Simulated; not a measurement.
# ZrIr7, a composed functional: a self-consistent calculation at fixed positions

Program: an electronic-structure code (development build), plane waves with its own PAW datasets. The system is an isolated atom, molecule or cluster in a periodic box.

## Input

Lengths are in Å, energies in eV and positions fractional. Keys for the starting density, mixing and convergence are left out.

```yaml
crystal:
  lattice:
    - [10.931498, 0.0, 0.0]
    - [0.0, 12.593603, 0.0]
    - [0.0, 0.0, 12.319686]
  atoms:
    - { symbol: Zr, position: [0.45987483, 0.504180586, 0.498840205] }
    - { symbol: Ir, position: [0.43736955, 0.646578137, 0.662653627] }
    - { symbol: Ir, position: [0.377137863, 0.301473838, 0.526021109] }
    - { symbol: Ir, position: [0.652687877, 0.566942243, 0.609527789] }
    - { symbol: Ir, position: [0.547333397, 0.698526162, 0.46744494] }
    - { symbol: Ir, position: [0.5677679, 0.55196585, 0.308176834] }
    - { symbol: Ir, position: [0.56696967, 0.363557721, 0.638971135] }
    - { symbol: Ir, position: [0.347312123, 0.439306463, 0.691823166] }
kpoints:
  mp_grid: { grid: [1, 1, 1], shift: [0.0, 0.0, 0.0] }
magnetization:
  spin_polarized: false
scf:
  occupations: { method: fermi_dirac }
  lower_state_search: "off"
hamiltonian:
  pseudopotentials: { kind: paw }
  xc: { exchange: { b88: 0.12, slater: 0.88 }, correlation: lda }
basis:
  ecutwfc: 420
```

## Result

- Free energy: -86049.8031 eV per cell, -10756.2254 eV per atom (its zero depends on the PAW datasets)
- Energy extrapolated to zero smearing: -86049.2805 eV per cell
- Valence electrons: 131
- k-points at the start of the run: 1
- Spin: not polarised

Electrons near each atom are the smooth valence density's integral over a sphere (radii in Å: Zr 1.40, Ir 1.40). The spheres may overlap, only waves up to 11 Å⁻¹ are summed, and the values aren't ionic charges.

| Atom | Electrons |
|---|---|
| Zr 1 | 10.19 |
| Ir 2 | 15.64 |
| Ir 3 | 15.67 |
| Ir 4 | 15.69 |
| Ir 5 | 15.65 |
| Ir 6 | 15.58 |
| Ir 7 | 15.66 |
| Ir 8 | 15.61 |

Long-wave Fourier components of the smooth valence density, as its integral over the cell times exp(-iG·r), in electrons:

| h k l | d, Å | Re | Im |
|---|---|---|---|
| 0 1 0 | 12.594 | -88.4 | 6.88 |
| 0 0 1 | 12.320 | -87.1 | 36.2 |
| 1 0 0 | 10.931 | -101 | -2.18 |
| 0 1 1 | 8.807 | 64.5 | -28.5 |
| 0 1 -1 | 8.807 | 44.2 | 20.9 |
| 1 1 0 | 8.255 | 50.0 | -11.3 |
| 1 -1 0 | 8.255 | 84.5 | 7.63 |
| 1 0 1 | 8.177 | 81.1 | -22.7 |
| 1 0 -1 | 8.177 | 55.4 | 23.2 |
| 1 1 1 | 6.858 | -44.9 | 24.0 |
| 1 1 -1 | 6.858 | -9.35 | -6.30 |
| 1 -1 1 | 6.858 | -58.6 | 10.5 |
| 1 -1 -1 | 6.858 | -54.9 | -16.0 |
| 0 2 0 | 6.297 | 12.6 | -10.0 |

This state isn't known to be the ground state.
